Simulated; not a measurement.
# LaO6N3, r2SCAN: a self-consistent calculation at fixed positions

Program: an electronic-structure code (development build), plane waves with its own PAW datasets. The cell matches entry 2203238 of the Crystallography Open Database, at 0.981 times its volume per atom.

## Input

Lengths are in Å, energies in eV and positions fractional. Keys for the starting density, mixing and convergence are left out.

```yaml
crystal:
  lattice:
    - [5.276979, 3.046665, 1.356309]
    - [-5.276979, 3.046665, 1.356309]
    - [0.0, -6.093329, 1.356309]
  atoms:
    - { symbol: La, position: [0.2723, 0.2723, 0.2723] }
    - { symbol: O, position: [0.5591, 0.15312, 0.15308] }
    - { symbol: O, position: [0.15308, 0.5591, 0.15312] }
    - { symbol: O, position: [0.15312, 0.15308, 0.5591] }
    - { symbol: O, position: [0.6049, 0.86067, 0.86063] }
    - { symbol: O, position: [0.86063, 0.6049, 0.86067] }
    - { symbol: O, position: [0.86067, 0.86063, 0.6049] }
    - { symbol: "N", position: [0.4255, 0.88584, 0.88586] }
    - { symbol: "N", position: [0.88586, 0.4255, 0.88584] }
    - { symbol: "N", position: [0.88584, 0.88586, 0.4255] }
kpoints:
  mp_grid: { grid: [5, 5, 5], shift: [0.5, 0.5, 0.5] }
magnetization:
  spin_polarized: false
scf:
  occupations: { method: fermi_dirac }
  lower_state_search: "off"
hamiltonian:
  pseudopotentials: { kind: paw }
  xc: r2scan
basis:
  ecutwfc: 500
```

## Result

- Free energy: -10824.5121 eV per cell, -1082.4512 eV per atom (its zero depends on the PAW datasets)
- Energy extrapolated to zero smearing: -10824.5120 eV per cell
- Valence electrons: 62
- k-points at the start of the run: 23
- Spin: not polarised

Electrons near each atom are the smooth valence density's integral over a sphere (radii in Å: La 1.40, O 0.95, N 1.02). The spheres may overlap, only waves up to 11 Å⁻¹ are summed, and the values aren't ionic charges.

| Atom | Electrons |
|---|---|
| La 1 | 8.11 |
| O 2 | 6.05 |
| O 3 | 6.05 |
| O 4 | 6.05 |
| O 5 | 6.02 |
| O 6 | 6.02 |
| O 7 | 6.02 |
| N 8 | 6.09 |
| N 9 | 6.09 |
| N 10 | 6.09 |

Long-wave Fourier components of the smooth valence density, as its integral over the cell times exp(-iG·r), in electrons:

| h k l | d, Å | Re | Im |
|---|---|---|---|
| 1 -1 0 | 5.277 | 4.90 | 0.00 |
| 1 0 -1 | 5.277 | 4.90 | 0.00 |
| 0 1 -1 | 5.277 | 4.90 | 0.00 |
| 1 0 0 | 3.717 | 4.77 | 2.13 |
| 0 1 0 | 3.717 | 4.77 | 2.13 |
| 0 0 1 | 3.717 | 4.77 | 2.13 |
| 1 -2 1 | 3.047 | -9.73 | 2.92 |
| 2 -1 -1 | 3.047 | -9.73 | -2.92 |
| 1 1 -2 | 3.047 | -9.73 | 2.92 |
| 1 1 -1 | 3.039 | -19.4 | 0.30 |
| 1 -1 1 | 3.039 | -19.4 | 0.30 |
| 1 -1 -1 | 3.039 | -19.4 | -0.30 |
| 2 -2 0 | 2.639 | 14.0 | -0.01 |
| 2 0 -2 | 2.639 | 14.0 | 0.01 |

This state isn't known to be the ground state.
